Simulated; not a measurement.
# B2Au3Cd, r2SCAN: a self-consistent calculation at fixed positions

Program: an electronic-structure code (development build), plane waves with its own PAW datasets. The cell is a known structure type with other elements put in, then strained and with its atoms displaced. It was generated, and needn't be a real material.

## Input

Lengths are in Å, energies in eV and positions fractional. Keys for the starting density, mixing and convergence are left out.

```yaml
crystal:
  lattice:
    - [5.951023, -0.040077, 0.079071]
    - [-3.010219, 5.102843, 0.048118]
    - [0.044413, 0.056851, 3.285301]
  atoms:
    - { symbol: B, position: [0.384996, 0.677888, 0.963303] }
    - { symbol: B, position: [0.726838, 0.320343, 0.922406] }
    - { symbol: Au, position: [0.48459, 0.019847, 0.493936] }
    - { symbol: Au, position: [0.492907, 0.500255, 0.522629] }
    - { symbol: Au, position: [0.020746, 0.552643, 0.538263] }
    - { symbol: Cd, position: [0.027074, 0.97019, 0.001324] }
kpoints:
  mp_grid: { grid: [4, 4, 6], shift: [0.0, 0.0, 0.5] }
magnetization:
  spin_polarized: false
scf:
  occupations: { method: gaussian, width: 0.1208 }
  lower_state_search: "off"
hamiltonian:
  pseudopotentials: { kind: paw }
  xc: r2scan
basis:
  ecutwfc: 500
```

## Result

- Free energy: -48067.4743 eV per cell, -8011.2457 eV per atom (its zero depends on the PAW datasets)
- Energy extrapolated to zero smearing: -48067.4614 eV per cell
- Valence electrons: 83
- k-points at the start of the run: 48
- Spin: not polarised

Electrons near each atom are the smooth valence density's integral over a sphere (radii in Å: B 1.15, Au 1.40, Cd 1.40). The spheres may overlap, only waves up to 11 Å⁻¹ are summed, and the values aren't ionic charges.

| Atom | Electrons |
|---|---|
| B 1 | 2.65 |
| B 2 | 2.76 |
| Au 3 | 18.03 |
| Au 4 | 17.98 |
| Au 5 | 18.11 |
| Cd 6 | 18.57 |

Long-wave Fourier components of the smooth valence density, as its integral over the cell times exp(-iG·r), in electrons:

| h k l | d, Å | Re | Im |
|---|---|---|---|
| 1 -1 0 | 5.166 | -1.61 | -11.0 |
| 1 0 0 | 5.102 | -1.05 | -6.46 |
| 0 1 0 | 5.080 | -0.24 | 6.35 |
| 0 0 1 | 3.283 | -20.3 | 5.35 |
| 2 -1 0 | 2.974 | 1.26 | -6.72 |
| 1 -2 0 | 2.961 | 1.17 | -6.53 |
| 1 1 0 | 2.925 | 5.18 | 5.28 |
| 1 0 1 | 2.813 | 22.9 | 2.07 |
| 0 1 1 | 2.802 | 21.0 | -4.60 |
| 1 -1 1 | 2.778 | 21.4 | -1.24 |
| 1 -1 -1 | 2.763 | 20.5 | 1.26 |
| 0 1 -1 | 2.715 | 21.7 | 5.20 |
| 1 0 -1 | 2.711 | 22.2 | -0.11 |
| 2 -2 0 | 2.583 | 37.0 | 1.76 |

This state isn't known to be the ground state.
